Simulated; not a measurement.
# AsNi, r2SCAN: a self-consistent calculation at fixed positions

Program: an electronic-structure code (development build), plane waves with its own PAW datasets. The cell is a known structure type with other elements put in, then strained and with its atoms displaced. It was generated, and needn't be a real material.

## Input

Lengths are in Å, energies in eV and positions fractional. Keys for the starting density, mixing and convergence are left out.

```yaml
crystal:
  lattice:
    - [3.112483, -0.010393, 0.033763]
    - [-0.010393, 3.194887, -0.026576]
    - [0.033763, -0.026576, 3.11084]
  atoms:
    - { symbol: As, position: [0.001931, 0.996779, 0.019606] }
    - { symbol: Ni, position: [0.520946, 0.508707, 0.475599] }
kpoints:
  mp_grid: { grid: [6, 6, 6], shift: [0.5, 0.0, 0.0] }
magnetization:
  spin_polarized: false
scf:
  occupations: { method: fermi_dirac }
  lower_state_search: "off"
hamiltonian:
  pseudopotentials: { kind: paw }
  xc: r2scan
basis:
  ecutwfc: 500
```

## Result

- Free energy: -10709.4742 eV per cell, -5354.7371 eV per atom (its zero depends on the PAW datasets)
- Energy extrapolated to zero smearing: -10709.4526 eV per cell
- Valence electrons: 33
- k-points at the start of the run: 108
- Spin: not polarised

Electrons near each atom are the smooth valence density's integral over a sphere (radii in Å: As 1.40, Ni 1.38). The spheres may overlap, only waves up to 11 Å⁻¹ are summed, and the values aren't ionic charges.

| Atom | Electrons |
|---|---|
| As 1 | 13.95 |
| Ni 2 | 17.47 |

Long-wave Fourier components of the smooth valence density, as the integral over the cell of the density times exp(-iG·r), in electrons:

| h k l | d, Å | Re | Im |
|---|---|---|---|
| 0 1 0 | 3.195 | -3.60 | 0.98 |
| 1 0 0 | 3.112 | -3.50 | 1.71 |
| 0 0 1 | 3.110 | -3.52 | -3.40 |
| 0 1 -1 | 2.247 | 19.1 | -1.27 |
| 1 -1 0 | 2.236 | 19.4 | -1.14 |
| 1 0 1 | 2.224 | 19.3 | -0.81 |
| 1 1 0 | 2.222 | 19.1 | -2.07 |
| 0 1 1 | 2.210 | 19.1 | 0.33 |
| 1 0 -1 | 2.176 | 18.5 | -2.34 |
| 1 -1 1 | 1.839 | -3.30 | -1.76 |
| 1 1 1 | 1.811 | -3.27 | -0.42 |
| 1 1 -1 | 1.805 | -2.74 | 4.03 |
| 1 -1 -1 | 1.792 | -2.99 | 2.75 |
| 0 2 0 | 1.597 | 14.0 | -0.71 |

This state isn't known to be the ground state. Spin polarisation was switched off, and a magnetic state may lie much lower.
